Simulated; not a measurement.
# S4O8, PBE: a self-consistent calculation at fixed positions

Program: an electronic-structure code (development build), plane waves with its own PAW datasets. The cell is a known structure type with other elements put in, then strained and with its atoms displaced. It was generated, and needn't be a real material.

## Input

Lengths are in Å, energies in eV and positions fractional. Keys for the starting density, mixing and convergence are left out.

```yaml
crystal:
  lattice:
    - [2.565058, 3.898295, 0.013186]
    - [2.615506, -3.931436, -0.009531]
    - [-0.004573, -0.018671, -6.504127]
  atoms:
    - { symbol: S, position: [0.994626, 0.989624, 0.003741] }
    - { symbol: S, position: [0.985142, 0.971157, 0.513727] }
    - { symbol: S, position: [0.375578, 0.645778, 0.741082] }
    - { symbol: S, position: [0.663065, 0.364057, 0.25878] }
    - { symbol: O, position: [0.278374, 0.742901, 0.9357] }
    - { symbol: O, position: [0.733603, 0.226348, 0.437523] }
    - { symbol: O, position: [0.74944, 0.237933, 0.082368] }
    - { symbol: O, position: [0.247856, 0.737864, 0.558354] }
    - { symbol: O, position: [0.703141, 0.785431, 0.724602] }
    - { symbol: O, position: [0.293277, 0.233029, 0.246583] }
    - { symbol: O, position: [0.78671, 0.734275, 0.258051] }
    - { symbol: O, position: [0.203056, 0.283476, 0.767802] }
kpoints:
  mp_grid: { grid: [4, 4, 3], shift: [0.0, 0.5, 0.5] }
magnetization:
  spin_polarized: false
scf:
  occupations: { method: fermi_dirac }
  lower_state_search: "off"
hamiltonian:
  pseudopotentials: { kind: paw }
  xc: pbe
basis:
  ecutwfc: 420
```

## Result

- Free energy: -8127.9822 eV per cell, -677.3318 eV per atom (its zero depends on the PAW datasets)
- Energy extrapolated to zero smearing: -8127.9219 eV per cell
- Valence electrons: 72
- k-points at the start of the run: 24
- Spin: not polarised

Electrons near each atom are the smooth valence density's integral over a sphere (radii in Å: S 1.32, O 0.95). The spheres may overlap, only waves up to 11 Å⁻¹ are summed, and the values aren't ionic charges.

| Atom | Electrons |
|---|---|
| S 1 | 5.22 |
| S 2 | 5.40 |
| S 3 | 10.10 |
| S 4 | 9.66 |
| O 5 | 5.91 |
| O 6 | 6.00 |
| O 7 | 6.01 |
| O 8 | 5.97 |
| O 9 | 6.08 |
| O 10 | 5.76 |
| O 11 | 5.77 |
| O 12 | 5.79 |

Long-wave Fourier components of the smooth valence density, as its integral over the cell times exp(-iG·r), in electrons:

| h k l | d, Å | Re | Im |
|---|---|---|---|
| 0 0 1 | 6.504 | -1.25 | -0.54 |
| 0 1 0 | 4.346 | 3.48 | 1.02 |
| 1 0 0 | 4.295 | 1.35 | 0.96 |
| 1 -1 0 | 3.915 | 3.55 | 3.18 |
| 0 1 1 | 3.617 | -12.7 | -2.08 |
| 0 1 -1 | 3.610 | 12.4 | -1.38 |
| 1 0 -1 | 3.591 | -12.3 | -1.65 |
| 1 0 1 | 3.577 | 12.6 | -2.09 |
| 1 -1 -1 | 3.363 | 13.5 | 0.26 |
| 1 -1 1 | 3.345 | -13.0 | 1.45 |
| 0 0 2 | 3.252 | -5.31 | -1.14 |
| 0 1 2 | 2.606 | 6.98 | 0.76 |
| 0 1 -2 | 2.601 | 5.07 | 2.06 |
| 1 0 -2 | 2.598 | 3.32 | -0.31 |

This state isn't known to be the ground state.
